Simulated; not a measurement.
# RhTa, a composed functional: a self-consistent calculation at fixed positions

Program: an electronic-structure code (development build), plane waves with its own PAW datasets. The cell is a known structure type with other elements put in, then strained and with its atoms displaced. It was generated, and needn't be a real material.

## Input

Lengths are in Å, energies in eV and positions fractional. Keys for the starting density, mixing and convergence are left out.

```yaml
crystal:
  lattice:
    - [3.333365, 0.021758, -0.055238]
    - [0.021758, 3.343368, 0.008961]
    - [-0.055238, 0.008961, 3.159929]
  atoms:
    - { symbol: Rh, position: [0.93713, 0.981485, 0.930804], spin: 1.0 }
    - { symbol: Ta, position: [0.499832, 0.591051, 0.517169], spin: 0.0 }
kpoints:
  mp_grid: { grid: [5, 5, 6], shift: [0, 0, 0] }
magnetization:
  spin_polarized: true
scf:
  occupations: { method: fermi_dirac, width: 0.0399 }
hamiltonian:
  pseudopotentials: { kind: paw }
  xc: { preset: r2scan0, exx: 0.246 }
basis:
  ecutwfc: 500
```

## Result

- Free energy: -16353.8716 eV per cell, -8176.9358 eV per atom (its zero depends on the PAW datasets)
- Energy extrapolated to zero smearing: -16353.8714 eV per cell
- Valence electrons: 30
- k-points at the start of the run: 76
- Spin: collinear
- Total spin moment of the cell: about 1.4 μB

Electrons near each atom are the smooth valence density's integral over a sphere (radii in Å: Rh 1.40, Ta 1.40). The spheres may overlap, only waves up to 11 Å⁻¹ are summed, and the values aren't ionic charges. The spin moments are the program's own, from other spheres that don't overlap.

| Atom | Electrons | Spin moment, μB |
|---|---|---|
| Rh 1 | 16.55 | 0.54 |
| Ta 2 | 11.14 | 0.39 |

Long-wave Fourier components of the smooth valence density, as its integral over the cell times exp(-iG·r), in electrons:

| h k l | d, Å | Re | Im |
|---|---|---|---|
| 0 1 0 | 3.343 | 5.49 | 5.39 |
| 1 0 0 | 3.332 | 3.46 | 4.52 |
| 0 0 1 | 3.159 | 3.35 | 5.53 |
| 1 1 0 | 2.376 | 11.2 | 1.62 |
| 1 -1 0 | 2.345 | 11.8 | 4.73 |
| 1 0 -1 | 2.332 | 12.7 | 0.16 |
| 0 1 1 | 2.303 | 10.2 | 1.51 |
| 0 1 -1 | 2.289 | 11.5 | -4.47 |
| 1 0 1 | 2.254 | 9.48 | 5.35 |
| 1 1 -1 | 1.917 | 3.30 | 1.88 |
| 1 -1 -1 | 1.908 | 3.59 | -2.91 |
| 1 1 1 | 1.880 | 1.08 | 6.70 |
| 1 -1 1 | 1.858 | 1.77 | 2.50 |
| 0 2 0 | 1.672 | 5.58 | -0.92 |

This state isn't known to be the ground state.
